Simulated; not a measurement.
# Al2S8P2, RPBE: a self-consistent calculation at fixed positions

Program: an electronic-structure code (development build), plane waves with its own PAW datasets. The cell is strained, with displaced atoms. It was generated, and needn't be a real material.

## Input

Lengths are in Å, energies in eV and positions fractional. Keys for the starting density, mixing and convergence are left out.

```yaml
crystal:
  lattice:
    - [5.788097, 0.071929, -0.03655]
    - [0.072698, 5.621733, 0.00115]
    - [-0.058962, 0.001836, 9.206763]
  atoms:
    - { symbol: Al, position: [0.505022, 0.993709, 0.490699] }
    - { symbol: S, position: [0.187305, 0.269463, 0.112808] }
    - { symbol: S, position: [0.815118, 0.736838, 0.126464] }
    - { symbol: S, position: [0.192748, 0.757611, 0.875253] }
    - { symbol: S, position: [0.808235, 0.274282, 0.887279] }
    - { symbol: Al, position: [0.989108, 0.999415, 0.004976] }
    - { symbol: S, position: [0.732639, 0.781576, 0.622519] }
    - { symbol: S, position: [0.213665, 0.211627, 0.618561] }
    - { symbol: S, position: [0.745353, 0.20604, 0.382257] }
    - { symbol: S, position: [0.2747, 0.799106, 0.375939] }
    - { symbol: P, position: [0.001823, 0.485083, 0.002943] }
    - { symbol: P, position: [0.980895, 0.007065, 0.493187] }
kpoints:
  mp_grid: { grid: [3, 3, 2], shift: [0.5, 0.5, 0.5] }
magnetization:
  spin_polarized: false
scf:
  occupations: { method: fermi_dirac }
  lower_state_search: "off"
hamiltonian:
  pseudopotentials: { kind: paw }
  xc: rpbe
basis:
  ecutwfc: 420
```

## Result

- Free energy: -9847.5767 eV per cell, -820.6314 eV per atom (its zero depends on the PAW datasets)
- Energy extrapolated to zero smearing: -9847.5764 eV per cell
- Valence electrons: 64
- k-points at the start of the run: 9
- Spin: not polarised

Electrons near each atom are the smooth valence density's integral over a sphere (radii in Å: Al 1.40, S 1.32, P 1.39). The spheres may overlap, only waves up to 11 Å⁻¹ are summed, and the values aren't ionic charges.

| Atom | Electrons |
|---|---|
| Al 1 | 3.11 |
| S 2 | 5.76 |
| S 3 | 5.54 |
| S 4 | 5.40 |
| S 5 | 5.68 |
| Al 6 | 3.10 |
| S 7 | 5.36 |
| S 8 | 5.38 |
| S 9 | 5.60 |
| S 10 | 5.42 |
| P 11 | 5.77 |
| P 12 | 5.01 |

Long-wave Fourier components of the smooth valence density, as the integral over the cell of the density times exp(-iG·r), in electrons:

| h k l | d, Å | Re | Im |
|---|---|---|---|
| 0 0 1 | 9.206 | 0.18 | -0.51 |
| 1 0 0 | 5.786 | 14.2 | 0.58 |
| 0 1 0 | 5.620 | 6.89 | -0.20 |
| 1 0 -1 | 4.927 | 7.90 | -1.09 |
| 1 0 1 | 4.871 | 8.31 | 0.02 |
| 0 1 1 | 4.798 | -10.5 | -0.73 |
| 0 1 -1 | 4.796 | -10.5 | -0.16 |
| 0 0 2 | 4.603 | 11.3 | 0.20 |
| 1 1 0 | 4.084 | -0.56 | -2.52 |
| 1 -1 0 | 3.982 | -0.69 | 1.74 |
| 1 1 -1 | 3.745 | -3.85 | 0.55 |
| 1 1 1 | 3.721 | -1.75 | 0.41 |
| 1 -1 -1 | 3.667 | -3.01 | -2.11 |
| 1 -1 1 | 3.642 | -3.04 | -0.71 |

This state isn't known to be the ground state.
